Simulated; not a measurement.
# IrLi3P2Cu2, PBE with spin-orbit coupling: a self-consistent calculation at fixed positions

Program: an electronic-structure code (development build), plane waves with its own PAW datasets. The cell is a crystal's, with a point defect. It was generated, and needn't be a real material.

## Input

Lengths are in Å, energies in eV and positions fractional. Keys for the starting density, mixing and convergence are left out.

```yaml
crystal:
  lattice:
    - [1.949913, 3.450147, 0.061821]
    - [-1.888921, 3.414933, 0.023403]
    - [0.073359, 0.093956, 7.749918]
  atoms:
    - { symbol: Ir, position: [0.346058, 0.33067, 0.575678], spin: 1, spin_axis: [0.00946, 0.01212, 0.99988] }
    - { symbol: Li, position: [0.662452, 0.664576, 0.422947] }
    - { symbol: Li, position: [0.325768, 0.341238, 0.88] }
    - { symbol: Li, position: [0.668435, 0.664444, 0.112726] }
    - { symbol: P, position: [0.320901, 0.340369, 0.241596] }
    - { symbol: P, position: [0.659783, 0.679981, 0.760829] }
    - { symbol: Cu, position: [0.995084, 0.009027, 0.223309], spin: 1, spin_axis: [0.00946, 0.01212, 0.99988] }
    - { symbol: Cu, position: [0.996409, 0.011917, 0.773748], spin: 1, spin_axis: [0.00946, 0.01212, 0.99988] }
kpoints:
  mp_grid: { grid: [5, 5, 3], shift: [0.5, 0.0, 0.5] }
magnetization:
  noncollinear: true
  spin_orbit: true
scf:
  occupations: { method: fermi_dirac }
hamiltonian:
  pseudopotentials: { kind: paw_fr }
  xc: pbe
basis:
  ecutwfc: 420
```

## Result

- Free energy: -27345.2873 eV per cell, -3418.1609 eV per atom (its zero depends on the PAW datasets)
- Energy extrapolated to zero smearing: -27345.2276 eV per cell
- Valence electrons: 74
- k-points at the start of the run: 75
- Spin: spinor wavefunctions, with every site's spin moment under 0.01 μB

Electrons near each atom are the smooth valence density's integral over a sphere (radii in Å: Ir 1.40, Li 1.40, P 1.39, Cu 1.40). The spheres may overlap, only waves up to 11 Å⁻¹ are summed, and the values aren't ionic charges.

| Atom | Electrons |
|---|---|
| Ir 1 | 15.92 |
| Li 2 | 3.27 |
| Li 3 | 3.50 |
| Li 4 | 3.24 |
| P 5 | 4.91 |
| P 6 | 4.93 |
| Cu 7 | 18.94 |
| Cu 8 | 19.05 |

Long-wave Fourier components of the smooth valence density, as its integral over the cell times exp(-iG·r), in electrons:

| h k l | d, Å | Re | Im |
|---|---|---|---|
| 0 0 1 | 7.747 | -6.01 | 5.98 |
| 0 0 2 | 3.873 | -27.0 | -8.64 |
| 1 1 0 | 3.431 | 20.4 | 7.07 |
| 1 0 0 | 3.375 | 19.2 | -6.76 |
| 0 1 0 | 3.325 | 19.8 | -9.70 |
| 1 1 1 | 3.166 | 4.46 | -8.81 |
| 1 0 1 | 3.127 | 13.0 | 3.92 |
| 1 1 -1 | 3.110 | 11.6 | -5.25 |
| 1 0 -1 | 3.062 | 5.44 | 8.49 |
| 0 1 -1 | 3.061 | 4.22 | 7.91 |
| 0 1 1 | 3.050 | 12.3 | 4.59 |
| 1 1 2 | 2.600 | -22.3 | 6.21 |
| 0 0 3 | 2.582 | -16.4 | 6.22 |
| 1 0 2 | 2.582 | -32.0 | -0.89 |

This state isn't known to be the ground state.
